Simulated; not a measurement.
# Y2Si2O7Mg, a composed functional: a self-consistent calculation at fixed positions

Program: an electronic-structure code (development build), plane waves with its own PAW datasets. The cell is a crystal's, with a point defect. It was generated, and needn't be a real material.

## Input

Lengths are in Å, energies in eV and positions fractional. Keys for the starting density, mixing and convergence are left out.

```yaml
crystal:
  lattice:
    - [3.585419, 4.807252, 0.081615]
    - [3.531887, -4.766213, 0.07205]
    - [0.890266, 0.000799, -4.839858]
  atoms:
    - { symbol: "Y", position: [0.303992, 0.685999, 6.7e-05] }
    - { symbol: "Y", position: [0.697511, 0.307699, 0.00436] }
    - { symbol: Si, position: [0.219639, 0.212583, 0.580817] }
    - { symbol: Si, position: [0.778853, 0.780245, 0.405865] }
    - { symbol: O, position: [5.1e-05, 0.006348, 0.501427] }
    - { symbol: O, position: [0.377949, 0.376688, 0.290676] }
    - { symbol: O, position: [0.629418, 0.6279, 0.713398] }
    - { symbol: O, position: [0.388683, 0.087528, 0.778186] }
    - { symbol: O, position: [0.91201, 0.622382, 0.215743] }
    - { symbol: O, position: [0.617114, 0.913296, 0.22948] }
    - { symbol: O, position: [0.083799, 0.38452, 0.777997] }
    - { symbol: Mg, position: [0.879027, 0.865536, 0.939112] }
kpoints:
  mp_grid: { grid: [3, 3, 4], shift: [0.5, 0.0, 0.5] }
magnetization:
  spin_polarized: false
scf:
  occupations: { method: fermi_dirac }
  lower_state_search: "off"
hamiltonian:
  pseudopotentials: { kind: paw }
  xc: { exchange: r2scan, correlation: pbesol }
total_charge: -2
basis:
  ecutwfc: 500
```

## Result

- Free energy: -14925.7880 eV per cell, -1243.8157 eV per atom (its zero depends on the PAW datasets)
- Energy extrapolated to zero smearing: -14925.6844 eV per cell
- Valence electrons: 84
- k-points at the start of the run: 18
- Spin: not polarised

Electrons near each atom are the smooth valence density's integral over a sphere (radii in Å: Y 1.40, Si 1.40, O 0.95, Mg 1.40). The spheres may overlap, only waves up to 11 Å⁻¹ are summed, and the values aren't ionic charges.

| Atom | Electrons |
|---|---|
| Y 1 | 9.08 |
| Y 2 | 9.09 |
| Si 3 | 6.15 |
| Si 4 | 6.30 |
| O 5 | 6.01 |
| O 6 | 5.86 |
| O 7 | 5.87 |
| O 8 | 5.82 |
| O 9 | 5.93 |
| O 10 | 5.90 |
| O 11 | 5.81 |
| Mg 12 | 9.84 |

Long-wave Fourier components of the smooth valence density, as its integral over the cell times exp(-iG·r), in electrons:

| h k l | d, Å | Re | Im |
|---|---|---|---|
| 1 0 0 | 5.696 | 0.71 | 6.44 |
| 0 1 0 | 5.634 | -0.29 | 6.42 |
| 0 0 1 | 4.858 | 15.7 | 3.06 |
| 1 -1 0 | 4.787 | 10.9 | -0.44 |
| 1 0 1 | 3.956 | 2.26 | 7.69 |
| 0 1 1 | 3.939 | 0.20 | 7.76 |
| 1 1 0 | 3.514 | -4.61 | 7.93 |
| 1 0 -1 | 3.482 | -6.03 | 2.53 |
| 0 1 -1 | 3.465 | -7.42 | 3.54 |
| 1 -1 -1 | 3.412 | -12.5 | -3.10 |
| 1 -1 1 | 3.407 | -12.0 | 1.28 |
| 1 1 1 | 3.091 | 14.7 | 6.51 |
| 2 -1 0 | 2.918 | 11.4 | 4.62 |
| 1 -2 0 | 2.893 | 9.82 | -5.81 |

This state isn't known to be the ground state.
